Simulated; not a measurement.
# K2OsCl6, a composed functional: a self-consistent calculation at fixed positions

Program: an electronic-structure code (development build), plane waves with its own PAW datasets. The cell is disordered. It was generated, and needn't be a real material.

## Input

Lengths are in Å, energies in eV and positions fractional. Keys for the starting density, mixing and convergence are left out.

```yaml
crystal:
  lattice:
    - [6.435368, -0.775059, -0.519189]
    - [0.318511, 5.869112, -0.706738]
    - [0.297349, -0.645952, 6.176847]
  atoms:
    - { symbol: K, position: [0.169149, 0.881504, 0.057163] }
    - { symbol: K, position: [0.971375, 0.494946, 0.460668] }
    - { symbol: Os, position: [0.76893, 0.31785, 0.916566] }
    - { symbol: Cl, position: [0.414682, 0.76071, 0.464361] }
    - { symbol: Cl, position: [0.610969, 0.735632, 0.811503] }
    - { symbol: Cl, position: [0.352109, 0.382148, 0.011672] }
    - { symbol: Cl, position: [0.709259, 0.812893, 0.217029] }
    - { symbol: Cl, position: [0.112705, 0.035981, 0.598634] }
    - { symbol: Cl, position: [0.508161, 0.192645, 0.51567] }
kpoints:
  mp_grid: { grid: [3, 3, 3], shift: [0.0, 0.0, 0.5] }
magnetization:
  spin_polarized: false
scf:
  occupations: { method: fermi_dirac, width: 0.0349 }
  lower_state_search: "off"
hamiltonian:
  pseudopotentials: { kind: paw }
  xc: { exchange: rpbe, correlation: lyp }
basis:
  ecutwfc: 420
```

## Result

- Free energy: -20976.0627 eV per cell, -2330.6736 eV per atom (its zero depends on the PAW datasets)
- Energy extrapolated to zero smearing: -20976.0445 eV per cell
- Valence electrons: 76
- k-points at the start of the run: 14
- Spin: not polarised

Electrons near each atom are the smooth valence density's integral over a sphere (radii in Å: K 1.40, Os 1.40, Cl 1.28). The spheres may overlap, only waves up to 11 Å⁻¹ are summed, and the values aren't ionic charges.

| Atom | Electrons |
|---|---|
| K 1 | 7.82 |
| K 2 | 7.83 |
| Os 3 | 14.10 |
| Cl 4 | 6.13 |
| Cl 5 | 6.07 |
| Cl 6 | 6.14 |
| Cl 7 | 6.11 |
| Cl 8 | 6.16 |
| Cl 9 | 6.09 |

Long-wave Fourier components of the smooth valence density, as the integral over the cell of the density times exp(-iG·r), in electrons:

| h k l | d, Å | Re | Im |
|---|---|---|---|
| 1 0 0 | 6.489 | -3.63 | 6.58 |
| 0 0 1 | 6.064 | 4.37 | 4.38 |
| 0 1 0 | 5.766 | -1.95 | -1.37 |
| 0 1 -1 | 4.731 | -12.7 | -3.43 |
| 1 0 -1 | 4.504 | 4.07 | 8.21 |
| 1 -1 0 | 4.447 | -6.95 | -6.29 |
| 1 0 1 | 4.360 | -5.56 | 5.49 |
| 1 1 0 | 4.185 | 5.40 | -11.2 |
| 1 -1 1 | 3.869 | 4.57 | -4.07 |
| 0 1 1 | 3.782 | 5.50 | -5.95 |
| 1 1 -1 | 3.779 | 6.59 | -6.65 |
| 1 -1 -1 | 3.357 | 0.87 | -1.21 |
| 2 0 0 | 3.245 | -4.79 | -3.05 |
| 1 1 1 | 3.185 | 18.5 | 6.09 |

This state isn't known to be the ground state.
